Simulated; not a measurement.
# Br6B2, r2SCAN: a self-consistent calculation at fixed positions

Program: an electronic-structure code (development build), plane waves with its own PAW datasets. The cell is a known structure type with other elements put in, at an estimated volume. It was generated, and needn't be a real material.

## Input

Lengths are in Å, energies in eV and positions fractional. Keys for the starting density, mixing and convergence are left out.

```yaml
crystal:
  lattice:
    - [3.208689, 5.533583, 0.0]
    - [3.208689, -5.533583, 0.0]
    - [2.303201, 0.0, -6.888346]
  atoms:
    - { symbol: Br, position: [0.7416, 0.7416, 0.7428] }
    - { symbol: Br, position: [0.2584, 0.2584, 0.2572] }
    - { symbol: Br, position: [0.42083, 0.10837, 0.7701] }
    - { symbol: Br, position: [0.89163, 0.57917, 0.2299] }
    - { symbol: Br, position: [0.57917, 0.89163, 0.2299] }
    - { symbol: Br, position: [0.10837, 0.42083, 0.7701] }
    - { symbol: B, position: [0.4523, 0.4523, 0.6622] }
    - { symbol: B, position: [0.5477, 0.5477, 0.3378] }
kpoints:
  mp_grid: { grid: [4, 4, 3], shift: [0.5, 0.5, 0.5] }
magnetization:
  spin_polarized: false
scf:
  occupations: { method: fermi_dirac }
  lower_state_search: "off"
hamiltonian:
  pseudopotentials: { kind: paw }
  xc: r2scan
basis:
  ecutwfc: 500
```

## Result

- Free energy: -17071.4091 eV per cell, -2133.9261 eV per atom (its zero depends on the PAW datasets)
- Energy extrapolated to zero smearing: -17071.3326 eV per cell
- Valence electrons: 48
- k-points at the start of the run: 16
- Spin: not polarised

Electrons near each atom are the smooth valence density's integral over a sphere (radii in Å: Br 1.40, B 1.15). The spheres may overlap, only waves up to 11 Å⁻¹ are summed, and the values aren't ionic charges.

| Atom | Electrons |
|---|---|
| Br 1 | 6.01 |
| Br 2 | 6.01 |
| Br 3 | 6.02 |
| Br 4 | 6.02 |
| Br 5 | 6.02 |
| Br 6 | 6.02 |
| B 7 | 2.48 |
| B 8 | 2.48 |

Long-wave Fourier components of the smooth valence density, as its integral over the cell times exp(-iG·r), in electrons:

| h k l | d, Å | Re | Im |
|---|---|---|---|
| 0 0 1 | 6.888 | -0.19 | 0.00 |
| 1 -1 0 | 5.534 | 6.90 | 0.00 |
| 0 1 0 | 5.333 | -5.70 | 0.00 |
| 1 0 0 | 5.333 | -5.70 | 0.00 |
| 0 1 1 | 4.932 | 3.90 | 0.00 |
| 1 0 1 | 4.932 | 3.90 | 0.00 |
| 1 -1 1 | 4.314 | -3.03 | 0.00 |
| 1 -1 -1 | 4.314 | -3.03 | 0.00 |
| 0 1 -1 | 3.743 | -0.22 | 0.00 |
| 1 0 -1 | 3.743 | -0.22 | 0.00 |
| 0 0 2 | 3.444 | -21.9 | 0.00 |
| 0 1 2 | 3.348 | 4.10 | 0.00 |
| 1 0 2 | 3.348 | 4.10 | 0.00 |
| 1 1 1 | 3.181 | -5.17 | 0.00 |

This state isn't known to be the ground state.
